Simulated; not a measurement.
# Si2Ir2Ho, PBE: a self-consistent calculation at fixed positions

Program: an electronic-structure code (development build), plane waves with its own PAW datasets. The cell is strained, with displaced atoms. It was generated, and needn't be a real material.

## Input

Lengths are in Å, energies in eV and positions fractional. Keys for the starting density, mixing and convergence are left out.

```yaml
crystal:
  lattice:
    - [-0.000684, 4.105011, 0.019645]
    - [4.02639, -0.000684, -0.040395]
    - [2.061358, 2.028575, -4.930824]
  atoms:
    - { symbol: Si, position: [0.38161, 0.373055, 0.24231] }
    - { symbol: Si, position: [0.627723, 0.626244, 0.738354] }
    - { symbol: Ir, position: [0.775996, 0.256565, 0.489575] }
    - { symbol: Ir, position: [0.23823, 0.775988, 0.483273] }
    - { symbol: Ho, position: [0.988653, 0.990829, 0.022823] }
kpoints:
  mp_grid: { grid: [5, 5, 4], shift: [0.0, 0.0, 0.5] }
magnetization:
  spin_polarized: false
scf:
  occupations: { method: fermi_dirac }
  lower_state_search: "off"
hamiltonian:
  pseudopotentials: { kind: paw }
  xc: pbe
basis:
  ecutwfc: 420
```

## Result

- Free energy: -36463.9087 eV per cell, -7292.7817 eV per atom (its zero depends on the PAW datasets)
- Energy extrapolated to zero smearing: -36463.5621 eV per cell
- Valence electrons: 63
- k-points at the start of the run: 50
- Spin: not polarised

Electrons near each atom are the smooth valence density's integral over a sphere (radii in Å: Si 1.40, Ir 1.40, Ho 1.40). The spheres may overlap, only waves up to 11 Å⁻¹ are summed, and the values aren't ionic charges.

| Atom | Electrons |
|---|---|
| Si 1 | 4.26 |
| Si 2 | 4.09 |
| Ir 3 | 16.37 |
| Ir 4 | 16.39 |
| Ho 5 | 19.01 |

Long-wave Fourier components of the smooth valence density, as its integral over the cell times exp(-iG·r), in electrons:

| h k l | d, Å | Re | Im |
|---|---|---|---|
| 0 0 1 | 4.920 | -10.3 | -4.86 |
| 1 0 0 | 3.801 | 15.8 | 1.06 |
| 1 0 1 | 3.776 | 9.70 | -1.33 |
| 0 1 1 | 3.752 | 12.0 | -1.47 |
| 0 1 0 | 3.700 | 14.4 | 0.73 |
| 1 -1 0 | 2.874 | -3.69 | -0.99 |
| 1 1 1 | 2.874 | -3.95 | 1.07 |
| 1 0 -1 | 2.574 | 11.1 | 2.72 |
| 0 1 2 | 2.568 | 13.0 | -2.60 |
| 1 0 2 | 2.550 | 15.2 | -2.15 |
| 0 1 -1 | 2.518 | 11.1 | 2.58 |
| 1 -1 -1 | 2.505 | 27.6 | 1.42 |
| 1 1 2 | 2.490 | 27.5 | -1.48 |
| 1 1 0 | 2.474 | 27.2 | -0.84 |

This state isn't known to be the ground state.
